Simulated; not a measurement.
# Co4N2Cu2As2Mg2, PBE: a self-consistent calculation at fixed positions

Program: an electronic-structure code (development build), plane waves with its own PAW datasets. The cell is a stack of two films. It was generated, and needn't be a real material.

## Input

Lengths are in Å, energies in eV and positions fractional. Keys for the starting density, mixing and convergence are left out.

```yaml
crystal:
  lattice:
    - [3.366666, -0.070418, 0.088787]
    - [0.129885, -6.479657, -0.056181]
    - [0.204896, 0.070291, 8.123466]
  atoms:
    - { symbol: Co, position: [0.078902, 0.718181, 0.279541] }
    - { symbol: Co, position: [0.547464, 0.863571, 0.049826] }
    - { symbol: Co, position: [0.067646, 0.130049, 0.240416] }
    - { symbol: Co, position: [0.546947, 0.455958, 0.129395] }
    - { symbol: "N", position: [0.049371, 0.422087, 0.260692] }
    - { symbol: "N", position: [0.557059, 0.932671, 0.267816] }
    - { symbol: Cu, position: [0.056904, 0.326964, 0.807245] }
    - { symbol: Cu, position: [0.56949, 0.327744, 0.519453] }
    - { symbol: As, position: [0.587685, 0.013491, 0.80598] }
    - { symbol: As, position: [0.06034, 0.665949, 0.518685] }
    - { symbol: Mg, position: [0.573688, 0.584421, 0.802715] }
    - { symbol: Mg, position: [0.095345, 0.08218, 0.518123] }
kpoints:
  mp_grid: { grid: [5, 3, 3], shift: [0.0, 0.0, 0.5] }
magnetization:
  spin_polarized: false
scf:
  occupations: { method: fermi_dirac }
  lower_state_search: "off"
hamiltonian:
  pseudopotentials: { kind: paw }
  xc: pbe
basis:
  ecutwfc: 420
```

## Result

- Free energy: -48076.4184 eV per cell, -4006.3682 eV per atom (its zero depends on the PAW datasets)
- Energy extrapolated to zero smearing: -48076.2372 eV per cell
- Valence electrons: 166
- k-points at the start of the run: 23
- Spin: not polarised

Electrons near each atom are the smooth valence density's integral over a sphere (radii in Å: Co 1.39, N 1.02, Cu 1.40, As 1.40, Mg 1.40). The spheres may overlap, only waves up to 11 Å⁻¹ are summed, and the values aren't ionic charges.

| Atom | Electrons |
|---|---|
| Co 1 | 17.37 |
| Co 2 | 16.95 |
| Co 3 | 16.84 |
| Co 4 | 16.56 |
| N 5 | 4.77 |
| N 6 | 4.74 |
| Cu 7 | 18.46 |
| Cu 8 | 18.45 |
| As 9 | 14.07 |
| As 10 | 14.42 |
| Mg 11 | 9.18 |
| Mg 12 | 9.33 |

Long-wave Fourier components of the smooth valence density, as its integral over the cell times exp(-iG·r), in electrons:

| h k l | d, Å | Re | Im |
|---|---|---|---|
| 0 0 1 | 8.114 | -3.29 | -14.3 |
| 0 1 0 | 6.475 | -6.92 | -9.49 |
| 0 1 -1 | 5.108 | -9.41 | 11.9 |
| 0 1 1 | 5.015 | 22.5 | 5.20 |
| 0 0 2 | 4.057 | -16.8 | -2.81 |
| 0 1 -2 | 3.468 | -4.10 | 0.60 |
| 0 1 2 | 3.409 | -1.03 | 12.3 |
| 1 0 0 | 3.361 | -0.77 | -1.98 |
| 0 2 0 | 3.237 | -3.83 | 8.34 |
| 1 0 1 | 3.164 | -34.4 | -1.72 |
| 1 0 -1 | 3.050 | -13.1 | 20.6 |
| 1 1 0 | 3.035 | 1.19 | -4.94 |
| 0 2 -1 | 3.027 | 25.8 | 15.8 |
| 0 2 1 | 2.987 | 11.2 | 25.1 |

This state isn't known to be the ground state.
